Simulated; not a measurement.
# Cl2Lu2O8Bi4, a composed functional: a self-consistent calculation at fixed positions

Program: an electronic-structure code (development build), plane waves with its own PAW datasets. The cell is a slab in vacuum. It was generated, and needn't be a real material.

## Input

Lengths are in Å, energies in eV and positions fractional. Keys for the starting density, mixing and convergence are left out.

```yaml
crystal:
  lattice:
    - [5.409534, 0.0, 0.0]
    - [0.194453, 8.78974, 0.0]
    - [0.0, 0.0, 21.41106189]
  atoms:
    - { symbol: Cl, position: [0.34955, 0.491153, 0.47132949] }
    - { symbol: Cl, position: [0.816366, 0.508614, 0.58451387] }
    - { symbol: Lu, position: [0.37154, 0.990204, 0.46664177] }
    - { symbol: Lu, position: [0.890268, 0.005821, 0.59286859] }
    - { symbol: O, position: [0.120545, 0.845791, 0.40551576] }
    - { symbol: O, position: [0.589657, 0.833923, 0.5250555] }
    - { symbol: O, position: [0.622354, 0.85238, 0.40174561] }
    - { symbol: O, position: [0.123802, 0.851513, 0.51745827] }
    - { symbol: O, position: [0.126163, 0.147783, 0.39699105] }
    - { symbol: O, position: [0.63183, 0.164989, 0.53146449] }
    - { symbol: O, position: [0.606329, 0.159118, 0.39878825] }
    - { symbol: O, position: [0.100918, 0.143523, 0.52841306] }
    - { symbol: Bi, position: [0.87344, 0.688431, 0.46236085] }
    - { symbol: Bi, position: [0.323242, 0.719941, 0.60300895] }
    - { symbol: Bi, position: [0.886278, 0.265404, 0.46305564] }
    - { symbol: Bi, position: [0.341812, 0.251711, 0.58360372] }
kpoints:
  mp_grid: { grid: [4, 2, 1], shift: [0.5, 0.5, 0.0] }
magnetization:
  spin_polarized: false
scf:
  occupations: { method: fermi_dirac }
  lower_state_search: "off"
hamiltonian:
  pseudopotentials: { kind: paw }
  xc: { exchange: r2scan, correlation: pbesol }
efield:
  axis: 3
  dipole_correction: true
  amplitude: -0.137
basis:
  ecutwfc: 500
```

## Result

- Free energy: -85940.6267 eV per cell, -5371.2892 eV per atom (its zero depends on the PAW datasets)
- Energy extrapolated to zero smearing: -85940.4900 eV per cell
- Valence electrons: 172
- k-points at the start of the run: 4
- Spin: not polarised

Electrons near each atom are the smooth valence density's integral over a sphere (radii in Å: Cl 1.28, Lu 1.40, O 0.95, Bi 1.40). The spheres may overlap, only waves up to 11 Å⁻¹ are summed, and the values aren't ionic charges.

| Atom | Electrons |
|---|---|
| Cl 1 | 6.19 |
| Cl 2 | 6.20 |
| Lu 3 | 23.02 |
| Lu 4 | 22.72 |
| O 5 | 5.42 |
| O 6 | 5.62 |
| O 7 | 5.40 |
| O 8 | 5.67 |
| O 9 | 5.43 |
| O 10 | 5.77 |
| O 11 | 5.38 |
| O 12 | 5.89 |
| Bi 13 | 12.53 |
| Bi 14 | 12.56 |
| Bi 15 | 12.82 |
| Bi 16 | 12.92 |

Long-wave Fourier components of the smooth valence density, as its integral over the cell times exp(-iG·r), in electrons:

| h k l | d, Å | Re | Im |
|---|---|---|---|
| 0 0 1 | 21.411 | -154 | 9.81 |
| 0 0 2 | 10.706 | 106 | -13.7 |
| 0 1 0 | 8.790 | 51.5 | -0.46 |
| 0 1 1 | 8.131 | -46.5 | 0.71 |
| 0 1 -1 | 8.131 | -44.9 | 1.16 |
| 0 0 3 | 7.137 | -48.0 | 9.34 |
| 0 1 2 | 6.793 | 30.7 | -1.77 |
| 0 1 -2 | 6.793 | 30.9 | -1.96 |
| 0 1 3 | 5.541 | -9.35 | 2.69 |
| 0 1 -3 | 5.541 | -15.5 | 1.66 |
| 1 0 0 | 5.408 | 5.37 | -6.60 |
| 0 0 4 | 5.353 | -1.25 | 1.66 |
| 1 0 1 | 5.244 | -3.94 | 9.69 |
| 1 0 -1 | 5.244 | -4.62 | 2.19 |

This state isn't known to be the ground state.
